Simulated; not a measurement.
# CeRbBr2Pb2W2O8, PBEsol: a self-consistent calculation at fixed positions

Program: an electronic-structure code (development build), plane waves with its own PAW datasets. The cell is a stack of two films. It was generated, and needn't be a real material.

## Input

Lengths are in Å, energies in eV and positions fractional. Keys for the starting density, mixing and convergence are left out.

```yaml
crystal:
  lattice:
    - [9.96168, 0.00564, -0.068283]
    - [1.358306, 5.046091, -0.079565]
    - [-0.053012, -0.108336, 7.512607]
  atoms:
    - { symbol: Ce, position: [0.878601, 0.543947, 0.271779] }
    - { symbol: Rb, position: [0.421489, 0.257534, 0.074195] }
    - { symbol: Br, position: [0.641063, 0.157077, 0.377324] }
    - { symbol: Br, position: [0.121403, 0.976737, 0.138204] }
    - { symbol: Pb, position: [0.940127, 0.15919, 0.588836] }
    - { symbol: Pb, position: [0.372833, 0.950719, 0.707389] }
    - { symbol: W, position: [0.75178, 0.783842, 0.841709] }
    - { symbol: W, position: [0.124055, 0.585497, 0.998544] }
    - { symbol: O, position: [0.180131, 0.755109, 0.526598] }
    - { symbol: O, position: [0.298129, 0.62843, 0.958971] }
    - { symbol: O, position: [0.875607, 0.480104, 0.890966] }
    - { symbol: O, position: [0.534605, 0.216171, 0.717285] }
    - { symbol: O, position: [0.15675, 0.311043, 0.764665] }
    - { symbol: O, position: [0.597465, 0.679557, 0.794134] }
    - { symbol: O, position: [0.014081, 0.934455, 0.922538] }
    - { symbol: O, position: [0.783623, 0.866997, 0.576481] }
kpoints:
  mp_grid: { grid: [2, 4, 3], shift: [0.5, 0.5, 0.0] }
magnetization:
  spin_polarized: false
scf:
  occupations: { method: fermi_dirac }
  lower_state_search: "off"
hamiltonian:
  pseudopotentials: { kind: paw }
  xc: pbesol
basis:
  ecutwfc: 420
```

## Result

- Free energy: -63669.2967 eV per cell, -3979.3310 eV per atom (its zero depends on the PAW datasets)
- Energy extrapolated to zero smearing: -63668.9616 eV per cell
- Valence electrons: 139
- k-points at the start of the run: 12
- Spin: not polarised

Electrons near each atom are the smooth valence density's integral over a sphere (radii in Å: Ce 1.40, Rb 1.40, Br 1.40, Pb 1.40, W 1.40, O 0.95). The spheres may overlap, only waves up to 11 Å⁻¹ are summed, and the values aren't ionic charges.

| Atom | Electrons |
|---|---|
| Ce 1 | 9.21 |
| Rb 2 | 7.61 |
| Br 3 | 5.98 |
| Br 4 | 6.44 |
| Pb 5 | 11.80 |
| Pb 6 | 11.79 |
| W 7 | 12.98 |
| W 8 | 12.83 |
| O 9 | 5.26 |
| O 10 | 5.68 |
| O 11 | 5.68 |
| O 12 | 5.35 |
| O 13 | 5.42 |
| O 14 | 5.64 |
| O 15 | 5.59 |
| O 16 | 5.51 |

Long-wave Fourier components of the smooth valence density, as its integral over the cell times exp(-iG·r), in electrons:

| h k l | d, Å | Re | Im |
|---|---|---|---|
| 1 0 0 | 9.618 | 18.0 | 1.40 |
| 0 0 1 | 7.510 | 15.4 | 35.3 |
| 1 0 -1 | 5.937 | 4.27 | -7.46 |
| 1 0 1 | 5.902 | 1.79 | -21.9 |
| 0 1 0 | 5.044 | 5.11 | 11.6 |
| 1 1 0 | 5.039 | -11.0 | 6.76 |
| 2 0 0 | 4.809 | -2.66 | 3.65 |
| 1 1 -1 | 4.246 | -19.3 | 19.7 |
| 0 1 -1 | 4.243 | -11.8 | 0.46 |
| 0 1 1 | 4.133 | -27.6 | 23.4 |
| 1 1 1 | 4.125 | -0.03 | 0.85 |
| 2 0 -1 | 4.061 | 2.42 | -4.08 |
| 1 -1 0 | 4.054 | -5.93 | -4.24 |
| 2 1 0 | 4.046 | 12.1 | -22.3 |

This state isn't known to be the ground state.
